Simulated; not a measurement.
# TiScAs2Te2, HSE06: a self-consistent calculation at fixed positions

Program: an electronic-structure code (development build), plane waves with its own PAW datasets. The cell is a crystal's, with a point defect. It was generated, and needn't be a real material.

## Input

Lengths are in Å, energies in eV and positions fractional. Keys for the starting density, mixing and convergence are left out.

```yaml
crystal:
  lattice:
    - [0.05125, 5.236388, 0.013116]
    - [3.774523, 0.034886, 0.061412]
    - [1.802936, 2.619652, -6.735552]
  atoms:
    - { symbol: Ti, position: [0.099598, 0.610473, 0.785606], spin: 1.0 }
    - { symbol: Sc, position: [0.850555, 0.405525, 0.259041], spin: 0.0 }
    - { symbol: As, position: [0.248525, 0.954593, 0.977001], spin: 0.0 }
    - { symbol: As, position: [0.696011, 0.967159, 0.056962], spin: 0.0 }
    - { symbol: Te, position: [0.290455, 0.267108, 0.419968], spin: 0.0 }
    - { symbol: Te, position: [0.746369, 0.676986, 0.584625], spin: 0.0 }
kpoints:
  mp_grid: { grid: [2, 3, 2], shift: [0, 0, 0] }
magnetization:
  spin_polarized: true
scf:
  occupations: { method: fermi_dirac }
hamiltonian:
  pseudopotentials: { kind: paw }
  xc: hse06
basis:
  ecutwfc: 420
```

## Result

The hybrid ran on the mesh above. Its free energy and density were then corrected to a 4×5×3 mesh, by adding the change that a PBE run showed between the two meshes.

- Free energy: -28321.8672 eV per cell, -4720.3112 eV per atom (its zero depends on the PAW datasets)
- Valence electrons: 85
- k-points at the start of the run: 8
- Spin: collinear, with every site's spin moment under 0.01 μB

Electrons near each atom are the smooth valence density's integral over a sphere (radii in Å: Ti 1.40, Sc 1.40, As 1.40, Te 1.40). The spheres may overlap, only waves up to 11 Å⁻¹ are summed, and the values aren't ionic charges.

| Atom | Electrons |
|---|---|
| Ti 1 | 10.67 |
| Sc 2 | 9.67 |
| As 3 | 14.10 |
| As 4 | 14.06 |
| Te 5 | 14.17 |
| Te 6 | 14.19 |

Long-wave Fourier components of the smooth valence density, as its integral over the cell times exp(-iG·r), in electrons:

| h k l | d, Å | Re | Im |
|---|---|---|---|
| 0 0 1 | 6.770 | 3.53 | -1.67 |
| 1 0 0 | 4.891 | 5.20 | 1.03 |
| 1 0 1 | 4.876 | 6.67 | 2.24 |
| 0 1 0 | 3.665 | 3.31 | 5.62 |
| 0 1 1 | 3.604 | 5.98 | 3.50 |
| 1 0 -1 | 3.426 | -4.72 | -7.24 |
| 1 0 2 | 3.411 | 14.9 | -0.79 |
| 0 0 2 | 3.385 | 15.1 | -0.07 |
| 1 1 1 | 3.089 | 7.89 | 2.15 |
| 1 -1 0 | 3.034 | 0.78 | -7.84 |
| 0 1 -1 | 2.942 | 38.0 | 10.6 |
| 0 1 2 | 2.849 | 36.8 | -1.20 |
| 1 1 0 | 2.841 | -20.4 | -1.26 |
| 1 -1 1 | 2.793 | -15.0 | 2.93 |

This state isn't known to be the ground state.
